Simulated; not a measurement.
# O4Sc2Rb2, a composed functional: a self-consistent calculation at fixed positions

Program: an electronic-structure code (development build), plane waves with its own PAW datasets. The cell matches entry 1528203 of the Crystallography Open Database, at 0.976 times its volume per atom.

## Input

Lengths are in Å, energies in eV and positions fractional. Keys for the starting density, mixing and convergence are left out.

```yaml
crystal:
  lattice:
    - [3.22502781, 0.0, 0.0]
    - [-1.61251391, 2.79295741, 0.0]
    - [0.0, 0.0, 12.68385284]
  atoms:
    - { symbol: O, position: [0.3333, 0.6667, 0.0837] }
    - { symbol: O, position: [0.6666, 0.3333, 0.5837] }
    - { symbol: O, position: [0.3333, 0.6667, 0.4163] }
    - { symbol: O, position: [0.6667, 0.3334, 0.9163] }
    - { symbol: Sc, position: [0.0, 0.0, 0.0] }
    - { symbol: Sc, position: [0.0, 0.0, 0.5] }
    - { symbol: Rb, position: [0.6667, 0.3333, 0.25] }
    - { symbol: Rb, position: [0.3334, 0.6667, 0.75] }
kpoints:
  mp_grid: { grid: [6, 6, 2], shift: [0.0, 0.0, 0.5] }
magnetization:
  spin_polarized: false
scf:
  occupations: { method: fermi_dirac }
  lower_state_search: "off"
hamiltonian:
  pseudopotentials: { kind: paw }
  xc: { exchange: { slater: 0.86, pbe: 0.14 }, correlation: pbe }
basis:
  ecutwfc: 420
```

## Result

- Free energy: -12662.5601 eV per cell, -1582.8200 eV per atom (its zero depends on the PAW datasets)
- Energy extrapolated to zero smearing: -12662.5601 eV per cell
- Valence electrons: 64
- k-points at the start of the run: 36
- Spin: not polarised

Electrons near each atom are the smooth valence density's integral over a sphere (radii in Å: O 0.95, Sc 1.40, Rb 1.40). The spheres may overlap, only waves up to 11 Å⁻¹ are summed, and the values aren't ionic charges.

| Atom | Electrons |
|---|---|
| O 1 | 5.63 |
| O 2 | 5.63 |
| O 3 | 5.63 |
| O 4 | 5.63 |
| Sc 5 | 10.03 |
| Sc 6 | 10.03 |
| Rb 7 | 7.54 |
| Rb 8 | 7.54 |

Long-wave Fourier components of the smooth valence density, as the integral over the cell of the density times exp(-iG·r), in electrons:

| h k l | d, Å | Re | Im |
|---|---|---|---|
| 0 0 2 | 6.342 | 15.6 | 0.00 |
| 0 0 4 | 3.171 | 12.4 | 0.00 |
| 0 1 0 | 2.793 | -0.63 | 0.00 |
| 1 -1 0 | 2.793 | -0.64 | 0.00 |
| 1 0 0 | 2.793 | -0.63 | 0.00 |
| 0 1 1 | 2.728 | 1.07 | 0.00 |
| 0 1 -1 | 2.728 | -1.07 | 0.00 |
| 1 -1 1 | 2.728 | 1.07 | 0.00 |
| 1 -1 -1 | 2.728 | -1.07 | 0.00 |
| 1 0 1 | 2.728 | -1.07 | 0.00 |
| 1 0 -1 | 2.728 | 1.07 | 0.00 |
| 0 1 2 | 2.556 | 10.2 | 0.00 |
| 0 1 -2 | 2.556 | 10.2 | 0.00 |
| 1 -1 2 | 2.556 | 10.2 | 0.00 |

This state isn't known to be the ground state.
